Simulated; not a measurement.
# TlPr, a composed functional: a self-consistent calculation at fixed positions

Program: an electronic-structure code (development build), plane waves with its own PAW datasets. The cell is a known structure type with other elements put in, at an estimated volume. It was generated, and needn't be a real material.

## Input

Lengths are in Å, energies in eV and positions fractional. Keys for the starting density, mixing and convergence are left out.

```yaml
crystal:
  lattice:
    - [3.892395, 0.0, 0.0]
    - [0.0, 3.892395, 0.0]
    - [0.0, 0.0, 3.892395]
  atoms:
    - { symbol: Tl, position: [0.5, 0.5, 0.5] }
    - { symbol: Pr, position: [0.0, 0.0, 0.0] }
kpoints:
  mp_grid: { grid: [5, 5, 5], shift: [0.5, 0.5, 0.5] }
magnetization:
  spin_polarized: false
scf:
  occupations: { method: fermi_dirac }
  lower_state_search: "off"
hamiltonian:
  pseudopotentials: { kind: paw }
  xc: { exchange: pbe, correlation: lyp }
basis:
  ecutwfc: 420
```

## Result

- Free energy: -18357.4545 eV per cell, -9178.7272 eV per atom (its zero depends on the PAW datasets)
- Energy extrapolated to zero smearing: -18357.2027 eV per cell
- Valence electrons: 26
- k-points at the start of the run: 10
- Spin: not polarised

Electrons near each atom are the smooth valence density's integral over a sphere (radii in Å: Tl 1.40, Pr 1.40). The spheres may overlap, only waves up to 11 Å⁻¹ are summed, and the values aren't ionic charges.

| Atom | Electrons |
|---|---|
| Tl 1 | 11.43 |
| Pr 2 | 10.44 |

Long-wave Fourier components of the smooth valence density, as its integral over the cell times exp(-iG·r), in electrons:

| h k l | d, Å | Re | Im |
|---|---|---|---|
| 0 0 1 | 3.892 | -1.22 | 0.00 |
| 0 1 0 | 3.892 | -1.22 | 0.00 |
| 1 0 0 | 3.892 | -1.22 | 0.00 |
| 0 1 1 | 2.752 | 11.1 | 0.00 |
| 0 1 -1 | 2.752 | 11.1 | 0.00 |
| 1 0 1 | 2.752 | 11.1 | 0.00 |
| 1 0 -1 | 2.752 | 11.1 | 0.00 |
| 1 1 0 | 2.752 | 11.1 | 0.00 |
| 1 -1 0 | 2.752 | 11.1 | 0.00 |
| 1 1 1 | 2.247 | -1.16 | 0.00 |
| 1 1 -1 | 2.247 | -1.16 | 0.00 |
| 1 -1 1 | 2.247 | -1.16 | 0.00 |
| 1 -1 -1 | 2.247 | -1.16 | 0.00 |
| 0 0 2 | 1.946 | 5.82 | 0.00 |

This state isn't known to be the ground state.
